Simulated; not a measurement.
# U2Rb2Cl2O6, a composed functional: a self-consistent calculation at fixed positions

Program: an electronic-structure code (development build), plane waves with its own PAW datasets. The cell matches entry 7217419 of the Crystallography Open Database, at 1.000 times its volume per atom.

## Input

Lengths are in Å, energies in eV and positions fractional. Keys for the starting density, mixing and convergence are left out.

```yaml
crystal:
  lattice:
    - [7.3602, 0.0, 0.0]
    - [0.0, 4.1127, 0.0]
    - [-2.15689, 0.0, 8.27926]
  atoms:
    - { symbol: U, position: [0.3798, 0.25, 0.32471] }
    - { symbol: U, position: [0.6202, 0.75, 0.67529] }
    - { symbol: Rb, position: [0.14581, 0.25, 0.74959] }
    - { symbol: Rb, position: [0.85419, 0.75, 0.25041] }
    - { symbol: Cl, position: [0.7825, 0.25, 0.9221] }
    - { symbol: Cl, position: [0.2175, 0.75, 0.0779] }
    - { symbol: O, position: [0.5511, 0.25, 0.5847] }
    - { symbol: O, position: [0.4489, 0.75, 0.4153] }
    - { symbol: O, position: [0.1592, 0.25, 0.3816] }
    - { symbol: O, position: [0.8408, 0.75, 0.6184] }
    - { symbol: O, position: [0.5904, 0.25, 0.249] }
    - { symbol: O, position: [0.4096, 0.75, 0.751] }
kpoints:
  mp_grid: { grid: [3, 5, 2], shift: [0.0, 0.0, 0.5] }
magnetization:
  spin_polarized: false
scf:
  occupations: { method: gaussian, width: 0.0294 }
  lower_state_search: "off"
hamiltonian:
  pseudopotentials: { kind: paw }
  xc: { exchange: b88, correlation: none }
basis:
  ecutwfc: 420
```

## Result

- Free energy: -39946.2596 eV per cell, -3328.8550 eV per atom (its zero depends on the PAW datasets)
- Energy extrapolated to zero smearing: -39946.2596 eV per cell
- Valence electrons: 96
- k-points at the start of the run: 9
- Spin: not polarised

Electrons near each atom are the smooth valence density's integral over a sphere (radii in Å: U 1.40, Rb 1.40, Cl 1.28, O 0.95). The spheres may overlap, only waves up to 11 Å⁻¹ are summed, and the values aren't ionic charges.

| Atom | Electrons |
|---|---|
| U 1 | 11.94 |
| U 2 | 11.94 |
| Rb 3 | 7.46 |
| Rb 4 | 7.46 |
| Cl 5 | 6.23 |
| Cl 6 | 6.23 |
| O 7 | 5.77 |
| O 8 | 5.77 |
| O 9 | 5.83 |
| O 10 | 5.83 |
| O 11 | 5.81 |
| O 12 | 5.81 |

Long-wave Fourier components of the smooth valence density, as the integral over the cell of the density times exp(-iG·r), in electrons:

| h k l | d, Å | Re | Im |
|---|---|---|---|
| 0 0 1 | 8.279 | -18.0 | 0.00 |
| 1 0 0 | 7.122 | -19.4 | 0.00 |
| 1 0 -1 | 6.232 | 23.4 | 0.00 |
| 1 0 1 | 4.831 | 4.30 | 0.00 |
| 0 0 2 | 4.140 | -20.0 | 0.00 |
| 1 0 -2 | 4.050 | -7.02 | 0.00 |
| 0 1 1 | 3.683 | -9.76 | 0.00 |
| 0 1 -1 | 3.683 | 9.76 | 0.00 |
| 2 0 -1 | 3.619 | -19.7 | 0.00 |
| 1 1 0 | 3.562 | -8.70 | 0.00 |
| 1 -1 0 | 3.562 | 8.70 | 0.00 |
| 2 0 0 | 3.561 | -1.68 | 0.00 |
| 1 1 -1 | 3.433 | -0.44 | 0.00 |
| 1 -1 -1 | 3.433 | 0.44 | 0.00 |

This state isn't known to be the ground state.
